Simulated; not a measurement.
# LaHg2, r2SCAN: a self-consistent calculation at fixed positions

Program: an electronic-structure code (development build), plane waves with its own PAW datasets. The cell matches entry 1523851 of the Crystallography Open Database, at 0.998 times its volume per atom.

## Input

Lengths are in Å, energies in eV and positions fractional. Keys for the starting density, mixing and convergence are left out.

```yaml
crystal:
  lattice:
    - [2.477703, 4.291503, 0.0]
    - [-2.477703, 4.291503, 0.0]
    - [0.0, 0.0, 3.638095]
  atoms:
    - { symbol: La, position: [0.0, 0.0, 0.0] }
    - { symbol: Hg, position: [0.3333, 0.3334, 0.5] }
    - { symbol: Hg, position: [0.6666, 0.6667, 0.5] }
kpoints:
  mp_grid: { grid: [4, 4, 5], shift: [0.0, 0.0, 0.0] }
magnetization:
  spin_polarized: false
scf:
  occupations: { method: gaussian, width: 0.0526 }
  lower_state_search: "off"
hamiltonian:
  pseudopotentials: { kind: paw }
  xc: r2scan
basis:
  ecutwfc: 500
```

## Result

- Free energy: -33922.0458 eV per cell, -11307.3486 eV per atom (its zero depends on the PAW datasets)
- Energy extrapolated to zero smearing: -33922.0446 eV per cell
- Valence electrons: 51
- k-points at the start of the run: 21
- Spin: not polarised

Electrons near each atom are the smooth valence density's integral over a sphere (radii in Å: La 1.40, Hg 1.40). The spheres may overlap, only waves up to 11 Å⁻¹ are summed, and the values aren't ionic charges.

| Atom | Electrons |
|---|---|
| La 1 | 8.19 |
| Hg 2 | 18.72 |
| Hg 3 | 18.72 |

Long-wave Fourier components of the smooth valence density, as its integral over the cell times exp(-iG·r), in electrons:

| h k l | d, Å | Re | Im |
|---|---|---|---|
| 0 1 0 | 4.292 | -9.37 | 0.00 |
| 1 0 0 | 4.292 | -9.37 | 0.00 |
| 1 1 0 | 4.292 | -9.36 | 0.00 |
| 0 0 1 | 3.638 | -23.5 | 0.00 |
| 0 1 1 | 2.775 | 15.1 | 0.00 |
| 0 1 -1 | 2.775 | 15.1 | 0.00 |
| 1 0 1 | 2.775 | 15.1 | 0.00 |
| 1 0 -1 | 2.775 | 15.1 | 0.00 |
| 1 1 1 | 2.775 | 15.1 | 0.00 |
| 1 1 -1 | 2.775 | 15.1 | 0.00 |
| 1 -1 0 | 2.478 | 23.3 | 0.01 |
| 1 2 0 | 2.478 | 23.3 | -0.01 |
| 2 1 0 | 2.478 | 23.3 | 0.01 |
| 0 2 0 | 2.146 | -6.77 | 0.01 |

This state isn't known to be the ground state.
